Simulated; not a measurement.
# NiO3La, HSE06: a self-consistent calculation at fixed positions

Program: an electronic-structure code (development build), plane waves with its own PAW datasets. The cell is a known structure type with other elements put in, then strained and with its atoms displaced. It was generated, and needn't be a real material.

## Input

Lengths are in Å, energies in eV and positions fractional. Keys for the starting density, mixing and convergence are left out.

```yaml
crystal:
  lattice:
    - [3.903695, -0.004318, -0.008942]
    - [-0.004318, 3.90978, 0.005389]
    - [-0.008942, 0.005389, 3.91286]
  atoms:
    - { symbol: Ni, position: [0.510438, 0.519831, 0.521663], spin: 2.0 }
    - { symbol: O, position: [0.508589, 0.463214, 0.00928] }
    - { symbol: O, position: [0.000489, 0.491943, 0.486052] }
    - { symbol: O, position: [0.454583, 0.052603, 0.49701] }
    - { symbol: La, position: [0.98904, 0.93887, 0.010624] }
kpoints:
  mp_grid: { grid: [5, 5, 5], shift: [0, 0, 0] }
magnetization:
  spin_polarized: true
scf:
  occupations: { method: fermi_dirac }
hamiltonian:
  pseudopotentials: { kind: paw }
  xc: hse06
basis:
  ecutwfc: 420
```

## Result

- Free energy: -13796.9676 eV per cell, -2759.3935 eV per atom (its zero depends on the PAW datasets)
- Energy extrapolated to zero smearing: -13796.9535 eV per cell
- Valence electrons: 47
- k-points at the start of the run: 63
- Spin: collinear
- Total spin moment of the cell: about 1.0 μB

Electrons near each atom are the smooth valence density's integral over a sphere (radii in Å: Ni 1.38, O 0.95, La 1.40). The spheres may overlap, only waves up to 11 Å⁻¹ are summed, and the values aren't ionic charges. The spin moments are the program's own, from other spheres that don't overlap.

| Atom | Electrons | Spin moment, μB |
|---|---|---|
| Ni 1 | 18.39 | 1.20 |
| O 2 | 5.68 | -0.09 |
| O 3 | 5.69 | -0.08 |
| O 4 | 5.68 | -0.11 |
| La 5 | 8.03 | 0.01 |

Long-wave Fourier components of the smooth valence density, as its integral over the cell times exp(-iG·r), in electrons:

| h k l | d, Å | Re | Im |
|---|---|---|---|
| 0 0 1 | 3.913 | -14.1 | 0.78 |
| 0 1 0 | 3.910 | -14.7 | 0.90 |
| 1 0 0 | 3.904 | -14.0 | 0.18 |
| 1 0 -1 | 2.770 | 11.8 | 2.88 |
| 0 1 1 | 2.769 | 11.6 | -1.11 |
| 1 -1 0 | 2.765 | 12.4 | -3.77 |
| 0 1 -1 | 2.762 | 12.1 | 1.71 |
| 1 1 0 | 2.759 | 11.3 | -0.23 |
| 1 0 1 | 2.757 | 11.5 | -1.19 |
| 1 -1 -1 | 2.264 | 0.75 | -2.07 |
| 1 1 -1 | 2.256 | 0.91 | 2.14 |
| 1 1 1 | 2.254 | 1.66 | 5.30 |
| 1 -1 1 | 2.253 | 0.28 | 1.13 |
| 0 0 2 | 1.956 | 19.8 | -2.66 |

This state isn't known to be the ground state.
